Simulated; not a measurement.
# Ti2Ge2Sm2, r2SCAN: a self-consistent calculation at fixed positions

Program: an electronic-structure code (development build), plane waves with its own PAW datasets. The cell is strained, with displaced atoms. It was generated, and needn't be a real material.

## Input

Lengths are in Å, energies in eV and positions fractional. Keys for the starting density, mixing and convergence are left out.

```yaml
crystal:
  lattice:
    - [0.103625, 4.075473, -0.010423]
    - [4.196403, 0.103625, 0.163603]
    - [1.839132, 2.109354, -8.291638]
  atoms:
    - { symbol: Ti, position: [0.476708, 0.980866, 0.009985] }
    - { symbol: Ti, position: [0.005984, 0.627391, 0.004462] }
    - { symbol: Ge, position: [0.080296, 0.12635, 0.718817] }
    - { symbol: Ge, position: [0.873116, 0.882163, 0.265615] }
    - { symbol: Sm, position: [0.187751, 0.382831, 0.355302] }
    - { symbol: Sm, position: [0.711804, 0.689025, 0.654249] }
kpoints:
  mp_grid: { grid: [5, 4, 2], shift: [0.0, 0.5, 0.5] }
magnetization:
  spin_polarized: false
scf:
  occupations: { method: fermi_dirac, width: 0.0494 }
  lower_state_search: standard
hamiltonian:
  pseudopotentials: { kind: paw }
  xc: r2scan
basis:
  ecutwfc: 500
```

## Result

- Free energy: -30121.2831 eV per cell, -5020.2139 eV per atom (its zero depends on the PAW datasets)
- Energy extrapolated to zero smearing: -30121.2215 eV per cell
- Valence electrons: 84
- k-points at the start of the run: 20
- Spin: not polarised

Electrons near each atom are the smooth valence density's integral over a sphere (radii in Å: Ti 1.40, Ge 1.40, Sm 1.40). The spheres may overlap, only waves up to 11 Å⁻¹ are summed, and the values aren't ionic charges.

| Atom | Electrons |
|---|---|
| Ti 1 | 10.73 |
| Ti 2 | 10.82 |
| Ge 3 | 13.08 |
| Ge 4 | 13.21 |
| Sm 5 | 13.83 |
| Sm 6 | 13.78 |

Long-wave Fourier components of the smooth valence density, as its integral over the cell times exp(-iG·r), in electrons:

| h k l | d, Å | Re | Im |
|---|---|---|---|
| 0 0 1 | 8.350 | 1.22 | -0.67 |
| 0 0 2 | 4.175 | -10.7 | -3.41 |
| 0 1 0 | 4.133 | 6.61 | 10.1 |
| 0 1 1 | 3.987 | 8.98 | 9.23 |
| 1 0 1 | 3.963 | -7.20 | -4.45 |
| 1 0 0 | 3.949 | 19.3 | 1.49 |
| 0 1 -1 | 3.474 | 4.73 | 4.61 |
| 1 0 2 | 3.299 | -1.86 | -1.14 |
| 1 0 -1 | 3.274 | -1.05 | 1.76 |
| 0 1 2 | 3.228 | 1.60 | -0.44 |
| 1 1 1 | 2.994 | 22.5 | 8.12 |
| 1 1 0 | 2.863 | -22.6 | 2.46 |
| 1 -1 0 | 2.847 | 17.4 | 4.78 |
| 0 0 3 | 2.783 | 36.8 | -2.07 |

This state isn't known to be the ground state.
